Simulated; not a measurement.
# I6PdCs2, a composed functional: a self-consistent calculation at fixed positions

Program: an electronic-structure code (development build), plane waves with its own PAW datasets. The cell is a slab in vacuum. It was generated, and needn't be a real material.

## Input

Lengths are in Å, energies in eV and positions fractional. Keys for the starting density, mixing and convergence are left out.

```yaml
crystal:
  lattice:
    - [7.726579, 0.0, 0.0]
    - [-4.011494, 6.749776, 0.0]
    - [0.0, 0.0, 17.471939]
  atoms:
    - { symbol: I, position: [0.081718, 0.263174, 0.088217] }
    - { symbol: I, position: [0.912195, 0.453221, 0.293903] }
    - { symbol: I, position: [0.448856, 0.931754, 0.248104] }
    - { symbol: I, position: [0.662026, 0.835153, 0.079529] }
    - { symbol: I, position: [0.935856, 0.964358, 0.284483] }
    - { symbol: I, position: [0.656029, 0.309986, 0.085261] }
    - { symbol: Pd, position: [0.830284, 0.174084, 0.188068] }
    - { symbol: Cs, position: [0.463666, 0.440457, 0.274867] }
    - { symbol: Cs, position: [0.150435, 0.804529, 0.081894] }
kpoints:
  mp_grid: { grid: [3, 3, 1], shift: [0.0, 0.5, 0.0] }
magnetization:
  spin_polarized: false
scf:
  occupations: { method: fermi_dirac, width: 0.0245 }
  lower_state_search: "off"
hamiltonian:
  pseudopotentials: { kind: paw }
  xc: { exchange: r2scan, correlation: pbe }
basis:
  ecutwfc: 500
```

## Result

- Free energy: -63528.2949 eV per cell, -7058.6994 eV per atom (its zero depends on the PAW datasets)
- Energy extrapolated to zero smearing: -63528.2892 eV per cell
- Valence electrons: 138
- k-points at the start of the run: 5
- Spin: not polarised

Electrons near each atom are the smooth valence density's integral over a sphere (radii in Å: I 1.40, Pd 1.40, Cs 1.40). The spheres may overlap, only waves up to 11 Å⁻¹ are summed, and the values aren't ionic charges.

| Atom | Electrons |
|---|---|
| I 1 | 15.18 |
| I 2 | 15.10 |
| I 3 | 15.09 |
| I 4 | 15.04 |
| I 5 | 15.07 |
| I 6 | 15.09 |
| Pd 7 | 17.28 |
| Cs 8 | 6.70 |
| Cs 9 | 6.70 |

Long-wave Fourier components of the smooth valence density, as its integral over the cell times exp(-iG·r), in electrons:

| h k l | d, Å | Re | Im |
|---|---|---|---|
| 0 0 1 | 17.472 | 48.2 | -104 |
| 0 0 2 | 8.736 | -36.0 | -43.0 |
| 1 -1 0 | 6.769 | -16.2 | 22.0 |
| 0 1 0 | 6.750 | 18.4 | -21.4 |
| 1 0 0 | 6.642 | 14.4 | 34.2 |
| 1 -1 1 | 6.312 | 13.3 | 29.1 |
| 1 -1 -1 | 6.312 | -19.3 | -2.29 |
| 0 1 1 | 6.296 | -8.46 | -28.3 |
| 0 1 -1 | 6.296 | 23.4 | 3.72 |
| 1 0 1 | 6.209 | 23.5 | 0.04 |
| 1 0 -1 | 6.209 | -28.0 | 25.9 |
| 0 0 3 | 5.824 | 6.75 | -2.06 |
| 1 -1 2 | 5.351 | 31.4 | 1.40 |
| 1 -1 -2 | 5.351 | -3.53 | -10.5 |

This state isn't known to be the ground state.
